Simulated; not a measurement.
# Hg3Se3, a composed functional: a self-consistent calculation at fixed positions

Program: an electronic-structure code (development build), plane waves with its own PAW datasets. The cell is a known structure type with other elements put in, then strained and with its atoms displaced. It was generated, and needn't be a real material.

## Input

Lengths are in Å, energies in eV and positions fractional. Keys for the starting density, mixing and convergence are left out.

```yaml
crystal:
  lattice:
    - [4.207661, -0.04023, 0.034817]
    - [-2.138671, 3.743485, 0.01344]
    - [0.079845, 0.081689, 9.669989]
  atoms:
    - { symbol: Hg, position: [0.317116, 0.969779, 0.333729] }
    - { symbol: Hg, position: [0.981415, 0.319092, 0.664289] }
    - { symbol: Hg, position: [0.648437, 0.666828, 0.996711] }
    - { symbol: Se, position: [0.228678, 0.998299, 0.831928] }
    - { symbol: Se, position: [0.982538, 0.193923, 0.173875] }
    - { symbol: Se, position: [0.800399, 0.78429, 0.50109] }
kpoints:
  mp_grid: { grid: [3, 3, 1], shift: [0, 0, 0] }
magnetization:
  spin_polarized: false
scf:
  occupations: { method: fermi_dirac }
hamiltonian:
  pseudopotentials: { kind: paw }
  xc:
    exchange: hjs_pbesol
    correlation: pbesol
    exx: { coeff: 0.342, omega: 0.294 }
basis:
  ecutwfc: 420
```

## Result

The hybrid ran on the mesh above. Its free energy and density were then corrected to a 5×5×2 mesh, by adding the change that a PBEsol run showed between the two meshes.

- Free energy: -57500.8767 eV per cell, -9583.4794 eV per atom (its zero depends on the PAW datasets)
- Valence electrons: 108
- k-points at the start of the run: 5
- Spin: not polarised

Electrons near each atom are the smooth valence density's integral over a sphere (radii in Å: Hg 1.40, Se 1.40). The spheres may overlap, only waves up to 11 Å⁻¹ are summed, and the values aren't ionic charges.

| Atom | Electrons |
|---|---|
| Hg 1 | 18.56 |
| Hg 2 | 18.48 |
| Hg 3 | 18.47 |
| Se 4 | 14.97 |
| Se 5 | 14.99 |
| Se 6 | 15.05 |

Long-wave Fourier components of the smooth valence density, as its integral over the cell times exp(-iG·r), in electrons:

| h k l | d, Å | Re | Im |
|---|---|---|---|
| 0 0 1 | 9.668 | -1.01 | 0.11 |
| 0 0 2 | 4.834 | -0.75 | 0.83 |
| 0 1 0 | 3.723 | 20.1 | 2.74 |
| 1 -1 0 | 3.693 | 15.1 | 0.62 |
| 1 0 0 | 3.633 | 17.3 | 0.94 |
| 0 1 1 | 3.494 | -2.82 | -9.74 |
| 1 -1 1 | 3.457 | 12.2 | 1.71 |
| 0 1 -1 | 3.454 | -8.33 | 10.7 |
| 1 -1 -1 | 3.442 | 11.2 | 2.18 |
| 1 0 1 | 3.426 | -11.1 | 7.67 |
| 1 0 -1 | 3.376 | -8.56 | -7.16 |
| 0 0 3 | 3.223 | 5.50 | 2.78 |
| 0 1 2 | 2.974 | -35.8 | 52.3 |
| 1 -1 2 | 2.943 | 62.7 | -1.22 |

This state isn't known to be the ground state.
